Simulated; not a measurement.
# SeLi8O6, a composed functional: a self-consistent calculation at fixed positions

Program: an electronic-structure code (development build), plane waves with its own PAW datasets. The cell is a known structure type with other elements put in, at an estimated volume. It was generated, and needn't be a real material.

## Input

Lengths are in Å, energies in eV and positions fractional. Keys for the starting density, mixing and convergence are left out.

```yaml
crystal:
  lattice:
    - [2.759335, 4.779305, 0.0]
    - [-2.759335, 4.779305, 0.0]
    - [0.0, -3.186203, 5.139917]
  atoms:
    - { symbol: Se, position: [0.0, 0.0, 0.0] }
    - { symbol: Li, position: [0.44, 0.11, 0.33] }
    - { symbol: Li, position: [0.78, 0.44, 0.33] }
    - { symbol: Li, position: [0.11, 0.78, 0.33] }
    - { symbol: Li, position: [0.56, 0.89, 0.67] }
    - { symbol: Li, position: [0.22, 0.56, 0.67] }
    - { symbol: Li, position: [0.89, 0.22, 0.67] }
    - { symbol: Li, position: [0.33, 0.33, 0.99] }
    - { symbol: Li, position: [0.67, 0.67, 0.01] }
    - { symbol: O, position: [0.393, 0.773, 0.249] }
    - { symbol: O, position: [0.083, 0.393, 0.249] }
    - { symbol: O, position: [0.773, 0.083, 0.249] }
    - { symbol: O, position: [0.607, 0.227, 0.751] }
    - { symbol: O, position: [0.917, 0.607, 0.751] }
    - { symbol: O, position: [0.227, 0.917, 0.751] }
kpoints:
  mp_grid: { grid: [4, 4, 4], shift: [0.0, 0.0, 0.5] }
magnetization:
  spin_polarized: false
scf:
  occupations: { method: fermi_dirac }
  lower_state_search: "off"
hamiltonian:
  pseudopotentials: { kind: paw }
  xc: { exchange: { rpw86: 0.41, pbe: 0.59 }, correlation: lyp }
basis:
  ecutwfc: 420
```

## Result

- Free energy: -10558.7177 eV per cell, -703.9145 eV per atom (its zero depends on the PAW datasets)
- Energy extrapolated to zero smearing: -10558.7177 eV per cell
- Valence electrons: 76
- k-points at the start of the run: 12
- Spin: not polarised

Electrons near each atom are the smooth valence density's integral over a sphere (radii in Å: Se 1.40, Li 1.40, O 0.95). The spheres may overlap, only waves up to 11 Å⁻¹ are summed, and the values aren't ionic charges.

| Atom | Electrons |
|---|---|
| Se 1 | 15.03 |
| Li 2 | 4.16 |
| Li 3 | 4.16 |
| Li 4 | 4.16 |
| Li 5 | 4.16 |
| Li 6 | 4.16 |
| Li 7 | 4.16 |
| Li 8 | 2.89 |
| Li 9 | 2.89 |
| O 10 | 5.68 |
| O 11 | 5.68 |
| O 12 | 5.68 |
| O 13 | 5.68 |
| O 14 | 5.68 |
| O 15 | 5.68 |

Long-wave Fourier components of the smooth valence density, as its integral over the cell times exp(-iG·r), in electrons:

| h k l | d, Å | Re | Im |
|---|---|---|---|
| 0 0 1 | 5.140 | 11.5 | 0.00 |
| 1 1 -1 | 4.565 | 13.4 | 0.00 |
| 0 1 0 | 4.565 | 13.4 | 0.00 |
| 1 0 0 | 4.565 | 13.4 | 0.00 |
| 0 1 -1 | 4.062 | 11.5 | 0.00 |
| 1 0 -1 | 4.062 | 11.5 | 0.00 |
| 1 1 0 | 4.062 | 11.5 | 0.00 |
| 1 1 -2 | 3.001 | 7.66 | 0.00 |
| 0 1 1 | 3.001 | 7.66 | 0.00 |
| 1 0 1 | 3.001 | 7.66 | 0.00 |
| 1 2 -1 | 2.759 | -4.42 | 0.00 |
| 1 -1 0 | 2.759 | -4.42 | 0.00 |
| 2 1 -1 | 2.759 | -4.42 | 0.00 |
| 0 1 -2 | 2.591 | 5.64 | 0.00 |

This state isn't known to be the ground state.
